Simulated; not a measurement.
# KF3Co, r2SCAN +U: a self-consistent calculation at fixed positions

Program: an electronic-structure code (development build), plane waves with its own PAW datasets. The cell is strained, with displaced atoms. It was generated, and needn't be a real material.

## Input

Lengths are in Å, energies in eV and positions fractional. Keys for the starting density, mixing and convergence are left out.

```yaml
crystal:
  lattice:
    - [4.29046, 0.001324, -0.040189]
    - [0.001324, 4.117597, 0.023431]
    - [-0.040189, 0.023431, 4.142709]
  atoms:
    - { symbol: K, position: [0.973898, 0.009365, 0.0059] }
    - { symbol: F, position: [0.000509, 0.508229, 0.531397] }
    - { symbol: F, position: [0.473301, 0.974461, 0.498973] }
    - { symbol: F, position: [0.532877, 0.526709, 0.052888] }
    - { symbol: Co, position: [0.492368, 0.464526, 0.483123], spin: 3.0 }
kpoints:
  mp_grid: { grid: [4, 5, 4], shift: [0.0, 0.5, 0.0] }
magnetization:
  spin_polarized: true
scf:
  occupations: { method: fermi_dirac }
hamiltonian:
  pseudopotentials: { kind: paw }
  xc: r2scan
  hubbard:
    projectors: all-electron-ortho-atomic
    sites: [{ species: Co, l: d, u_eff: 3.53 }]
    double_counting: amf
basis:
  ecutwfc: 500
```

## Result

- Free energy: -9109.1680 eV per cell, -1821.8336 eV per atom (its zero depends on the PAW datasets)
- Energy extrapolated to zero smearing: -9109.1680 eV per cell
- Valence electrons: 47
- k-points at the start of the run: 42
- Spin: collinear
- Total spin moment of the cell: about 1.0 μB

Electrons near each atom are the smooth valence density's integral over a sphere (radii in Å: K 1.40, F 0.96, Co 1.39). The spheres may overlap, only waves up to 11 Å⁻¹ are summed, and the values aren't ionic charges. The spin moments are the program's own, from other spheres that don't overlap.

| Atom | Electrons | Spin moment, μB |
|---|---|---|
| K 1 | 7.81 | 0.00 |
| F 2 | 6.73 | 0.03 |
| F 3 | 6.74 | 0.02 |
| F 4 | 6.77 | 0.00 |
| Co 5 | 16.42 | 0.85 |

Eigenvalues of the Hubbard occupation matrices (spin up; spin down):

- Co 5 3d: 0.08 0.99 1.00 1.00 1.00; 0.06 0.07 1.00 1.00 1.00

Long-wave Fourier components of the smooth valence density, as its integral over the cell times exp(-iG·r), in electrons:

| h k l | d, Å | Re | Im |
|---|---|---|---|
| 1 0 0 | 4.290 | -13.8 | 0.61 |
| 0 0 1 | 4.142 | -14.1 | -2.59 |
| 0 1 0 | 4.117 | -13.5 | -1.08 |
| 1 0 -1 | 3.009 | 11.9 | -0.61 |
| 1 1 0 | 2.972 | 11.3 | 0.33 |
| 1 -1 0 | 2.969 | 11.4 | -1.56 |
| 1 0 1 | 2.952 | 12.4 | 7.42 |
| 0 1 1 | 2.937 | 11.6 | 3.89 |
| 0 1 -1 | 2.904 | 11.7 | 0.37 |
| 1 -1 -1 | 2.438 | 7.39 | 6.74 |
| 1 1 -1 | 2.420 | 7.12 | 0.75 |
| 1 1 1 | 2.409 | 6.54 | -6.55 |
| 1 -1 1 | 2.389 | 6.80 | -0.91 |
| 2 0 0 | 2.145 | 25.5 | 1.69 |

This state isn't known to be the ground state.
